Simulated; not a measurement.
# CaBi2Cd2, PBE: a self-consistent calculation at fixed positions

Program: an electronic-structure code (development build), plane waves with its own PAW datasets. The cell is a known structure type with other elements put in, then strained and with its atoms displaced. It was generated, and needn't be a real material.

## Input

Lengths are in Å, energies in eV and positions fractional. Keys for the starting density, mixing and convergence are left out.

```yaml
crystal:
  lattice:
    - [2.414714, 4.2276, -0.02416]
    - [-2.441649, 4.243152, -0.026804]
    - [0.004277, -0.047602, 7.864698]
  atoms:
    - { symbol: Ca, position: [0.918066, 0.014316, 0.964966] }
    - { symbol: Bi, position: [0.634725, 0.663479, 0.265897] }
    - { symbol: Bi, position: [0.36167, 0.350042, 0.768857] }
    - { symbol: Cd, position: [0.6708, 0.690827, 0.654601] }
    - { symbol: Cd, position: [0.29776, 0.327506, 0.353085] }
kpoints:
  mp_grid: { grid: [4, 4, 3], shift: [0.0, 0.0, 0.5] }
magnetization:
  spin_polarized: false
scf:
  occupations: { method: fermi_dirac }
  lower_state_search: "off"
hamiltonian:
  pseudopotentials: { kind: paw }
  xc: pbe
basis:
  ecutwfc: 420
```

## Result

- Free energy: -43119.8831 eV per cell, -8623.9766 eV per atom (its zero depends on the PAW datasets)
- Energy extrapolated to zero smearing: -43119.8718 eV per cell
- Valence electrons: 80
- k-points at the start of the run: 26
- Spin: not polarised

Electrons near each atom are the smooth valence density's integral over a sphere (radii in Å: Ca 1.40, Bi 1.40, Cd 1.40). The spheres may overlap, only waves up to 11 Å⁻¹ are summed, and the values aren't ionic charges.

| Atom | Electrons |
|---|---|
| Ca 1 | 8.41 |
| Bi 2 | 12.94 |
| Bi 3 | 13.03 |
| Cd 4 | 18.70 |
| Cd 5 | 18.70 |

Long-wave Fourier components of the smooth valence density, as its integral over the cell times exp(-iG·r), in electrons:

| h k l | d, Å | Re | Im |
|---|---|---|---|
| 0 0 1 | 7.864 | -12.9 | 2.42 |
| 1 1 0 | 4.235 | -21.1 | 2.25 |
| 0 1 0 | 4.225 | -18.2 | 0.61 |
| 1 0 0 | 4.201 | -20.2 | 2.08 |
| 0 0 2 | 3.932 | -23.5 | 7.78 |
| 1 1 -1 | 3.748 | 18.9 | 2.41 |
| 0 1 -1 | 3.732 | 19.8 | -4.09 |
| 1 0 -1 | 3.714 | 20.9 | 3.77 |
| 0 1 1 | 3.711 | 7.23 | -0.36 |
| 1 1 1 | 3.710 | 16.7 | 7.09 |
| 1 0 1 | 3.698 | 3.32 | 1.74 |
| 1 1 -2 | 2.899 | 33.7 | 2.81 |
| 0 1 -2 | 2.888 | -6.45 | -1.16 |
| 1 0 -2 | 2.878 | -4.59 | -0.28 |

This state isn't known to be the ground state.
